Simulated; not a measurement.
# TbTl, PBE: a self-consistent calculation at fixed positions

Program: an electronic-structure code (development build), plane waves with its own PAW datasets. The cell is a known structure type with other elements put in, at an estimated volume. It was generated, and needn't be a real material.

## Input

Lengths are in Å, energies in eV and positions fractional. Keys for the starting density, mixing and convergence are left out.

```yaml
crystal:
  lattice:
    - [0.0, 3.16334, 3.16334]
    - [3.16334, 0.0, 3.16334]
    - [3.16334, 3.16334, 0.0]
  atoms:
    - { symbol: Tb, position: [0.0, 0.0, 0.0] }
    - { symbol: Tl, position: [0.5, 0.5, 0.5] }
kpoints:
  mp_grid: { grid: [5, 5, 5], shift: [0.0, 0.0, 0.0] }
magnetization:
  spin_polarized: false
scf:
  occupations: { method: fermi_dirac }
  lower_state_search: "off"
hamiltonian:
  pseudopotentials: { kind: paw }
  xc: pbe
basis:
  ecutwfc: 420
```

## Result

- Free energy: -21383.1521 eV per cell, -10691.5761 eV per atom (its zero depends on the PAW datasets)
- Energy extrapolated to zero smearing: -21382.7181 eV per cell
- Valence electrons: 32
- k-points at the start of the run: 10
- Spin: not polarised

Electrons near each atom are the smooth valence density's integral over a sphere (radii in Å: Tb 1.40, Tl 1.40). The spheres may overlap, only waves up to 11 Å⁻¹ are summed, and the values aren't ionic charges.

| Atom | Electrons |
|---|---|
| Tb 1 | 16.82 |
| Tl 2 | 11.42 |

Long-wave Fourier components of the smooth valence density, as its integral over the cell times exp(-iG·r), in electrons:

| h k l | d, Å | Re | Im |
|---|---|---|---|
| 0 0 1 | 3.653 | 4.94 | 0.00 |
| 0 1 0 | 3.653 | 4.94 | 0.00 |
| 1 0 0 | 3.653 | 4.94 | 0.00 |
| 1 1 1 | 3.653 | 4.94 | 0.00 |
| 0 1 1 | 3.163 | 19.3 | 0.00 |
| 1 0 1 | 3.163 | 19.3 | 0.00 |
| 1 1 0 | 3.163 | 19.3 | 0.00 |
| 1 2 1 | 2.237 | 13.6 | 0.00 |
| 2 1 1 | 2.237 | 13.6 | 0.00 |
| 0 1 -1 | 2.237 | 13.6 | 0.00 |
| 1 0 -1 | 2.237 | 13.6 | 0.00 |
| 1 1 2 | 2.237 | 13.6 | 0.00 |
| 1 -1 0 | 2.237 | 13.6 | 0.00 |
| 1 1 -1 | 1.908 | 3.90 | 0.00 |

This state isn't known to be the ground state.
